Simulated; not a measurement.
# Ga2O6Ce2, PBE: a self-consistent calculation at fixed positions

Program: an electronic-structure code (development build), plane waves with its own PAW datasets. The cell is a slab in vacuum. It was generated, and needn't be a real material.

## Input

Lengths are in Å, energies in eV and positions fractional. Keys for the starting density, mixing and convergence are left out.

```yaml
crystal:
  lattice:
    - [5.321296, 0.0, 0.0]
    - [2.492417, 4.640142, 0.0]
    - [0.0, 0.0, 14.807806]
  atoms:
    - { symbol: Ga, position: [0.311219, 0.286017, 0.270984] }
    - { symbol: Ga, position: [0.613897, 0.645963, 0.119585] }
    - { symbol: O, position: [0.874089, 0.727581, 0.038587] }
    - { symbol: O, position: [0.431541, 0.023983, 0.180402] }
    - { symbol: O, position: [0.907473, 0.498228, 0.211976] }
    - { symbol: O, position: [0.386788, 0.541708, 0.196536] }
    - { symbol: O, position: [0.821842, 0.262027, 0.062345] }
    - { symbol: O, position: [0.333765, 0.812101, 0.026346] }
    - { symbol: Ce, position: [0.29791, 0.275714, 0.044286] }
    - { symbol: Ce, position: [0.942298, 0.987514, 0.182762] }
kpoints:
  mp_grid: { grid: [4, 4, 1], shift: [0.5, 0.0, 0.0] }
magnetization:
  spin_polarized: false
scf:
  occupations: { method: fermi_dirac }
  lower_state_search: "off"
hamiltonian:
  pseudopotentials: { kind: paw }
  xc: pbe
basis:
  ecutwfc: 420
```

## Result

- Free energy: -24126.6970 eV per cell, -2412.6697 eV per atom (its zero depends on the PAW datasets)
- Energy extrapolated to zero smearing: -24126.5402 eV per cell
- Valence electrons: 86
- k-points at the start of the run: 8
- Spin: not polarised

Electrons near each atom are the smooth valence density's integral over a sphere (radii in Å: Ga 1.40, O 0.95, Ce 1.40). The spheres may overlap, only waves up to 11 Å⁻¹ are summed, and the values aren't ionic charges.

| Atom | Electrons |
|---|---|
| Ga 1 | 12.61 |
| Ga 2 | 13.27 |
| O 3 | 5.54 |
| O 4 | 5.79 |
| O 5 | 5.64 |
| O 6 | 5.71 |
| O 7 | 5.64 |
| O 8 | 5.57 |
| Ce 9 | 9.22 |
| Ce 10 | 9.31 |

Long-wave Fourier components of the smooth valence density, as its integral over the cell times exp(-iG·r), in electrons:

| h k l | d, Å | Re | Im |
|---|---|---|---|
| 0 0 1 | 14.808 | 46.3 | -56.3 |
| 0 0 2 | 7.404 | -7.46 | -40.8 |
| 0 0 3 | 4.936 | -7.33 | -4.92 |
| 1 0 0 | 4.688 | -8.32 | -6.19 |
| 0 1 0 | 4.640 | -7.09 | -3.14 |
| 1 1 0 | 4.543 | -10.5 | -4.08 |
| 1 0 1 | 4.469 | -8.68 | 9.41 |
| 1 0 -1 | 4.469 | 1.53 | -3.35 |
| 0 1 1 | 4.428 | -7.78 | 12.2 |
| 0 1 -1 | 4.428 | 3.27 | 0.41 |
| 1 1 1 | 4.344 | -1.47 | -0.20 |
| 1 1 -1 | 4.344 | -0.48 | -16.5 |
| 1 0 2 | 3.961 | 10.8 | 11.2 |
| 1 0 -2 | 3.961 | -6.42 | 2.02 |

This state isn't known to be the ground state.
